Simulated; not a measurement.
# Hg2N4Ni, r2SCAN with spin-orbit coupling: a self-consistent calculation at fixed positions

Program: an electronic-structure code (development build), plane waves with its own PAW datasets. The cell is a known structure type with other elements put in, at an estimated volume. It was generated, and needn't be a real material.

## Input

Lengths are in Å, energies in eV and positions fractional. Keys for the starting density, mixing and convergence are left out.

```yaml
crystal:
  lattice:
    - [0.0, 4.67481, 0.0]
    - [4.67481, 0.0, 0.0]
    - [2.337405, 2.337405, -4.676024]
  atoms:
    - { symbol: Hg, position: [0.5, 0.5, 0.0] }
    - { symbol: Hg, position: [0.25, 0.75, 0.5] }
    - { symbol: "N", position: [0.876, 0.3123, 0.7792] }
    - { symbol: "N", position: [0.6877, 0.6552, 0.2208] }
    - { symbol: "N", position: [0.3448, 0.9085, 0.7792] }
    - { symbol: "N", position: [0.0915, 0.124, 0.2208] }
    - { symbol: Ni, position: [0.75, 0.25, 0.5], spin: 2, spin_axis: [0.0, 1.0, 0.0] }
kpoints:
  mp_grid: { grid: [4, 4, 4], shift: [0.0, 0.0, 0.5] }
magnetization:
  noncollinear: true
  spin_orbit: true
scf:
  occupations: { method: cold, width: 0.1083 }
hamiltonian:
  pseudopotentials: { kind: paw_fr }
  xc: r2scan
basis:
  ecutwfc: 500
```

## Result

- Free energy: -34974.8295 eV per cell, -4996.4042 eV per atom (its zero depends on the PAW datasets)
- Energy extrapolated to zero smearing: -34974.8314 eV per cell
- Valence electrons: 78
- k-points at the start of the run: 40
- Spin: spinor wavefunctions
- Total spin moment of the cell: about (0.0, 4.2, 0.0) μB

Electrons near each atom are the smooth valence density's integral over a sphere (radii in Å: Hg 1.40, N 1.02, Ni 1.38). The spheres may overlap, only waves up to 11 Å⁻¹ are summed, and the values aren't ionic charges. The spin moments are the program's own, under a smooth weight round each atom that overlaps its neighbours', so an atom can show some of a neighbour's spin and they needn't add up to the total.

| Atom | Electrons | Spin moment (x, y, z), μB |
|---|---|---|
| Hg 1 | 18.83 | 0.00, 0.18, 0.00 |
| Hg 2 | 18.72 | 0.00, 0.16, 0.00 |
| N 3 | 4.53 | 0.00, 0.72, -0.01 |
| N 4 | 4.53 | 0.00, 0.71, 0.00 |
| N 5 | 4.53 | 0.00, 0.72, 0.01 |
| N 6 | 4.53 | 0.00, 0.71, 0.00 |
| Ni 7 | 17.63 | 0.01, 0.91, 0.00 |

Long-wave Fourier components of the smooth valence density, as its integral over the cell times exp(-iG·r), in electrons:

| h k l | d, Å | Re | Im |
|---|---|---|---|
| 0 0 1 | 4.676 | -12.5 | 0.00 |
| 0 1 0 | 4.181 | -12.8 | -0.94 |
| 0 1 1 | 4.181 | -12.8 | 0.94 |
| 1 0 0 | 4.181 | -12.8 | 0.94 |
| 1 0 1 | 4.181 | -12.8 | -0.94 |
| 1 1 1 | 3.306 | -13.6 | 0.00 |
| 1 -1 0 | 3.306 | -13.6 | 0.00 |
| 1 1 0 | 2.699 | 35.5 | -11.2 |
| 1 1 2 | 2.699 | 35.5 | 11.2 |
| 1 -1 1 | 2.699 | 35.5 | -11.2 |
| 1 -1 -1 | 2.699 | 35.5 | 11.2 |
| 0 1 2 | 2.594 | -12.0 | -0.61 |
| 0 1 -1 | 2.594 | -12.0 | 0.61 |
| 1 0 2 | 2.594 | -12.0 | 0.61 |

A later search on this cell and these settings reached a state 5.2 meV per atom lower, so the state above isn't the ground state.
